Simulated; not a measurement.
# Nd4Tl2, r2SCAN: a self-consistent calculation at fixed positions

Program: an electronic-structure code (development build), plane waves with its own PAW datasets. The cell is strained, with displaced atoms. It was generated, and needn't be a real material.

## Input

Lengths are in Å, energies in eV and positions fractional. Keys for the starting density, mixing and convergence are left out.

```yaml
crystal:
  lattice:
    - [5.582896, 0.063115, 0.002918]
    - [-2.736788, 4.77837, -0.008595]
    - [0.003629, -0.01025, 6.956371]
  atoms:
    - { symbol: Nd, position: [0.305375, 0.673371, 0.769335] }
    - { symbol: Nd, position: [0.717326, 0.428639, 0.240267] }
    - { symbol: Tl, position: [0.332818, 0.656883, 0.279302] }
    - { symbol: Tl, position: [0.707792, 0.334758, 0.749285] }
    - { symbol: Nd, position: [0.012664, 0.034906, 0.032696] }
    - { symbol: Nd, position: [0.954484, 0.963529, 0.484367] }
kpoints:
  mp_grid: { grid: [4, 4, 3], shift: [0.0, 0.0, 0.5] }
magnetization:
  spin_polarized: false
scf:
  occupations: { method: fermi_dirac, width: 0.0248 }
  lower_state_search: standard
hamiltonian:
  pseudopotentials: { kind: paw }
  xc: r2scan
basis:
  ecutwfc: 500
```

## Result

- Free energy: -52287.6481 eV per cell, -8714.6080 eV per atom (its zero depends on the PAW datasets)
- Energy extrapolated to zero smearing: -52287.5826 eV per cell
- Valence electrons: 82
- k-points at the start of the run: 26
- Spin: not polarised

Electrons near each atom are the smooth valence density's integral over a sphere (radii in Å: Nd 1.40, Tl 1.40). The spheres may overlap, only waves up to 11 Å⁻¹ are summed, and the values aren't ionic charges.

| Atom | Electrons |
|---|---|
| Nd 1 | 11.53 |
| Nd 2 | 11.62 |
| Tl 3 | 11.48 |
| Tl 4 | 11.44 |
| Nd 5 | 11.57 |
| Nd 6 | 11.58 |

Long-wave Fourier components of the smooth valence density, as its integral over the cell times exp(-iG·r), in electrons:

| h k l | d, Å | Re | Im |
|---|---|---|---|
| 0 0 1 | 6.956 | -0.19 | -3.50 |
| 1 0 0 | 4.876 | 6.65 | 3.47 |
| 0 1 0 | 4.809 | -4.83 | 4.41 |
| 1 -1 0 | 4.781 | -0.77 | 1.36 |
| 1 0 -1 | 3.994 | 0.07 | -0.45 |
| 1 0 1 | 3.992 | 1.06 | -4.01 |
| 0 1 -1 | 3.961 | -3.73 | -6.06 |
| 0 1 1 | 3.950 | 3.38 | -2.90 |
| 1 -1 1 | 3.945 | -0.47 | -9.13 |
| 1 -1 -1 | 3.936 | -0.11 | 8.22 |
| 0 0 2 | 3.478 | -16.2 | 2.25 |
| 1 0 -2 | 2.832 | 15.3 | 2.60 |
| 1 0 2 | 2.831 | 22.6 | -2.89 |
| 0 1 -2 | 2.822 | 30.1 | 0.45 |

This state isn't known to be the ground state.
